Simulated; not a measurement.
# Zr2C4, PBE: a self-consistent calculation at fixed positions

Program: an electronic-structure code (development build), plane waves with its own PAW datasets. The cell is a known structure type with other elements put in, at an estimated volume. It was generated, and needn't be a real material.

## Input

Lengths are in Å, energies in eV and positions fractional. Keys for the starting density, mixing and convergence are left out.

```yaml
crystal:
  lattice:
    - [0.0, 3.266019, 3.266019]
    - [3.266019, 0.0, 3.266019]
    - [3.266019, 3.266019, 0.0]
  atoms:
    - { symbol: Zr, position: [0.0, 0.0, 0.0] }
    - { symbol: Zr, position: [0.25, 0.25, 0.25] }
    - { symbol: C, position: [0.625, 0.625, 0.625] }
    - { symbol: C, position: [0.125, 0.625, 0.625] }
    - { symbol: C, position: [0.625, 0.625, 0.125] }
    - { symbol: C, position: [0.625, 0.125, 0.625] }
kpoints:
  mp_grid: { grid: [5, 5, 5], shift: [0.0, 0.0, 0.0] }
magnetization:
  spin_polarized: false
scf:
  occupations: { method: fermi_dirac }
  lower_state_search: "off"
hamiltonian:
  pseudopotentials: { kind: paw }
  xc: pbe
basis:
  ecutwfc: 420
```

## Result

- Free energy: -9359.9568 eV per cell, -1559.9928 eV per atom (its zero depends on the PAW datasets)
- Energy extrapolated to zero smearing: -9359.9178 eV per cell
- Valence electrons: 40
- k-points at the start of the run: 10
- Spin: not polarised

Electrons near each atom are the smooth valence density's integral over a sphere (radii in Å: Zr 1.40, C 1.06). The spheres may overlap, only waves up to 11 Å⁻¹ are summed, and the values aren't ionic charges.

| Atom | Electrons |
|---|---|
| Zr 1 | 10.19 |
| Zr 2 | 10.19 |
| C 3 | 3.33 |
| C 4 | 3.33 |
| C 5 | 3.33 |
| C 6 | 3.33 |

Long-wave Fourier components of the smooth valence density, as its integral over the cell times exp(-iG·r), in electrons:

| h k l | d, Å | Re | Im |
|---|---|---|---|
| 0 1 0 | 3.771 | 3.52 | -3.52 |
| 1 0 0 | 3.771 | 3.52 | -3.52 |
| 1 1 1 | 3.771 | 3.52 | 3.52 |
| 0 0 1 | 3.771 | 3.52 | -3.52 |
| 0 1 -1 | 2.309 | 8.02 | 0.00 |
| 1 0 -1 | 2.309 | 8.02 | 0.00 |
| 1 1 2 | 2.309 | 8.02 | 0.00 |
| 1 2 1 | 2.309 | 8.02 | 0.00 |
| 1 -1 0 | 2.309 | 8.02 | 0.00 |
| 2 1 1 | 2.309 | 8.02 | 0.00 |
| 0 2 1 | 1.970 | 4.62 | 4.62 |
| 2 0 1 | 1.970 | 4.62 | 4.62 |
| 0 1 2 | 1.970 | 4.62 | 4.62 |
| 1 0 2 | 1.970 | 4.62 | 4.62 |

This state isn't known to be the ground state.
